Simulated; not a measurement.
# AgYb, PBE: a self-consistent calculation at fixed positions

Program: an electronic-structure code (development build), plane waves with its own PAW datasets. The cell matches entry 2310067 of the Crystallography Open Database, at 0.996 times its volume per atom.

## Input

Lengths are in Å, energies in eV and positions fractional. Keys for the starting density, mixing and convergence are left out.

```yaml
crystal:
  lattice:
    - [3.673592, 0.0, 0.0]
    - [0.0, 3.673592, 0.0]
    - [0.0, 0.0, 3.673592]
  atoms:
    - { symbol: Ag, position: [0.0, 0.0, 0.0] }
    - { symbol: Yb, position: [0.5, 0.5, 0.5] }
kpoints:
  mp_grid: { grid: [5, 5, 5], shift: [0.0, 0.0, 0.0] }
magnetization:
  spin_polarized: false
scf:
  occupations: { method: fermi_dirac }
  lower_state_search: "off"
hamiltonian:
  pseudopotentials: { kind: paw }
  xc: pbe
basis:
  ecutwfc: 420
```

## Result

- Free energy: -21386.2808 eV per cell, -10693.1404 eV per atom (its zero depends on the PAW datasets)
- Energy extrapolated to zero smearing: -21386.2201 eV per cell
- Valence electrons: 43
- k-points at the start of the run: 10
- Spin: not polarised

Electrons near each atom are the smooth valence density's integral over a sphere (radii in Å: Ag 1.40, Yb 1.40). The spheres may overlap, only waves up to 11 Å⁻¹ are summed, and the values aren't ionic charges.

| Atom | Electrons |
|---|---|
| Ag 1 | 18.07 |
| Yb 2 | 22.01 |

Long-wave Fourier components of the smooth valence density, as its integral over the cell times exp(-iG·r), in electrons:

| h k l | d, Å | Re | Im |
|---|---|---|---|
| 0 0 1 | 3.674 | -3.87 | 0.00 |
| 0 1 0 | 3.674 | -3.87 | 0.00 |
| 1 0 0 | 3.674 | -3.87 | 0.00 |
| 0 1 1 | 2.598 | 26.2 | 0.00 |
| 0 1 -1 | 2.598 | 26.2 | 0.00 |
| 1 0 1 | 2.598 | 26.2 | 0.00 |
| 1 0 -1 | 2.598 | 26.2 | 0.00 |
| 1 1 0 | 2.598 | 26.2 | 0.00 |
| 1 -1 0 | 2.598 | 26.2 | 0.00 |
| 1 1 1 | 2.121 | -3.77 | 0.00 |
| 1 1 -1 | 2.121 | -3.77 | 0.00 |
| 1 -1 1 | 2.121 | -3.77 | 0.00 |
| 1 -1 -1 | 2.121 | -3.77 | 0.00 |
| 0 0 2 | 1.837 | 18.2 | 0.00 |

This state isn't known to be the ground state.
